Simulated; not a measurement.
# Ag, a composed functional: a self-consistent calculation at fixed positions

Program: an electronic-structure code (development build), plane waves with its own PAW datasets. The system is an isolated atom, molecule or cluster in a periodic box.

## Input

Lengths are in Å, energies in eV and positions fractional. Keys for the starting density, mixing and convergence are left out.

```yaml
crystal:
  lattice:
    - [7.657398, 0.0, 0.0]
    - [0.0, 7.600832, 0.0]
    - [0.0, 0.0, 7.53382]
  atoms:
    - { symbol: Ag, position: [0.5, 0.5, 0.5], spin: 1.0 }
kpoints:
  mp_grid: { grid: [1, 1, 1], shift: [0.0, 0.0, 0.0] }
magnetization:
  spin_polarized: true
scf:
  occupations: { method: fermi_dirac }
hamiltonian:
  pseudopotentials: { kind: paw }
  xc: { exchange: r2scan, correlation: pbe }
basis:
  ecutwfc: 500
```

## Result

- Free energy: -7600.5726 eV per cell, -7600.5726 eV per atom (its zero depends on the PAW datasets)
- Energy extrapolated to zero smearing: -7600.5723 eV per cell
- Valence electrons: 19
- k-points at the start of the run: 1
- Spin: collinear
- Total spin moment of the cell: about -1.0 μB

Electrons near each atom are the smooth valence density's integral over a sphere (radii in Å: Ag 1.40). The spheres may overlap, only waves up to 11 Å⁻¹ are summed, and the values aren't ionic charges. The spin moments are the program's own, from other spheres that don't overlap.

| Atom | Electrons | Spin moment, μB |
|---|---|---|
| Ag 1 | 17.82 | -0.97 |

Long-wave Fourier components of the smooth valence density, as its integral over the cell times exp(-iG·r), in electrons:

| h k l | d, Å | Re | Im |
|---|---|---|---|
| 1 0 0 | 7.657 | -17.7 | 0.00 |
| 0 1 0 | 7.601 | -17.7 | 0.00 |
| 0 0 1 | 7.534 | -17.6 | 0.00 |
| 1 1 0 | 5.394 | 16.5 | 0.00 |
| 1 -1 0 | 5.394 | 16.5 | 0.00 |
| 1 0 1 | 5.370 | 16.5 | 0.00 |
| 1 0 -1 | 5.370 | 16.5 | 0.00 |
| 0 1 1 | 5.351 | 16.5 | 0.00 |
| 0 1 -1 | 5.351 | 16.5 | 0.00 |
| 1 1 1 | 4.386 | -15.5 | 0.00 |
| 1 1 -1 | 4.386 | -15.5 | 0.00 |
| 1 -1 1 | 4.386 | -15.5 | 0.00 |
| 1 -1 -1 | 4.386 | -15.5 | 0.00 |
| 2 0 0 | 3.829 | 14.7 | 0.00 |

This state isn't known to be the ground state.
